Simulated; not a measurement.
# Hg4S4Br4Cu4, r2SCAN: a self-consistent calculation at fixed positions

Program: an electronic-structure code (development build), plane waves with its own PAW datasets. The cell is a slab in vacuum. It was generated, and needn't be a real material.

## Input

Lengths are in Å, energies in eV and positions fractional. Keys for the starting density, mixing and convergence are left out.

```yaml
crystal:
  lattice:
    - [9.132129, 0.0, 0.0]
    - [0.091148, -10.264933, 0.0]
    - [0.0, 0.0, 16.151705]
  atoms:
    - { symbol: Hg, position: [0.731879, 0.245939, 0.196711] }
    - { symbol: Hg, position: [0.276551, 0.756093, 0.201517] }
    - { symbol: S, position: [0.723038, 0.998109, 0.202472] }
    - { symbol: S, position: [0.295084, 0.997343, 0.205643] }
    - { symbol: S, position: [0.273238, 0.501637, 0.218361] }
    - { symbol: S, position: [0.737111, 0.485026, 0.196565] }
    - { symbol: Hg, position: [0.511704, 0.495186, 0.203546] }
    - { symbol: Hg, position: [0.527624, 0.985955, 0.206081] }
    - { symbol: Br, position: [0.061173, 0.253713, 0.072699] }
    - { symbol: Br, position: [0.974576, 0.762683, 0.072007] }
    - { symbol: Br, position: [0.483571, 0.261566, 0.079185] }
    - { symbol: Br, position: [0.522611, 0.752363, 0.067196] }
    - { symbol: Cu, position: [0.318746, 0.076751, 0.056663] }
    - { symbol: Cu, position: [0.701909, 0.931564, 0.072839] }
    - { symbol: Cu, position: [0.700762, 0.569404, 0.069546] }
    - { symbol: Cu, position: [0.301615, 0.422415, 0.064488] }
kpoints:
  mp_grid: { grid: [2, 2, 1], shift: [0.5, 0.0, 0.0] }
magnetization:
  spin_polarized: false
scf:
  occupations: { method: fermi_dirac, width: 0.0211 }
  lower_state_search: "off"
hamiltonian:
  pseudopotentials: { kind: paw }
  xc: r2scan
basis:
  ecutwfc: 500
```

## Result

- Free energy: -96623.8324 eV per cell, -6038.9895 eV per atom (its zero depends on the PAW datasets)
- Energy extrapolated to zero smearing: -96623.8324 eV per cell
- Valence electrons: 208
- k-points at the start of the run: 2
- Spin: not polarised

Electrons near each atom are the smooth valence density's integral over a sphere (radii in Å: Hg 1.40, S 1.32, Br 1.40, Cu 1.40). The spheres may overlap, only waves up to 11 Å⁻¹ are summed, and the values aren't ionic charges.

| Atom | Electrons |
|---|---|
| Hg 1 | 18.53 |
| Hg 2 | 18.46 |
| S 3 | 6.79 |
| S 4 | 5.55 |
| S 5 | 5.37 |
| S 6 | 5.72 |
| Hg 7 | 19.13 |
| Hg 8 | 19.70 |
| Br 9 | 5.99 |
| Br 10 | 5.99 |
| Br 11 | 6.18 |
| Br 12 | 6.13 |
| Cu 13 | 18.06 |
| Cu 14 | 18.33 |
| Cu 15 | 18.25 |
| Cu 16 | 18.14 |

Long-wave Fourier components of the smooth valence density, as its integral over the cell times exp(-iG·r), in electrons:

| h k l | d, Å | Re | Im |
|---|---|---|---|
| 0 0 1 | 16.152 | 123 | -139 |
| 0 1 0 | 10.265 | 1.23 | -0.90 |
| 1 0 0 | 9.132 | -70.6 | 4.61 |
| 0 1 1 | 8.663 | 1.34 | -2.81 |
| 0 1 -1 | 8.663 | -0.25 | -1.40 |
| 0 0 2 | 8.076 | -14.9 | -127 |
| 1 0 1 | 7.949 | -29.0 | 54.8 |
| 1 0 -1 | 7.949 | -41.1 | -51.5 |
| 1 1 0 | 6.853 | -0.36 | 2.59 |
| 1 -1 0 | 6.793 | -3.18 | 2.48 |
| 0 1 2 | 6.347 | -1.26 | -3.17 |
| 0 1 -2 | 6.347 | 0.49 | -3.28 |
| 1 1 1 | 6.309 | -18.8 | -17.0 |
| 1 1 -1 | 6.309 | -22.7 | 20.0 |

This state isn't known to be the ground state.
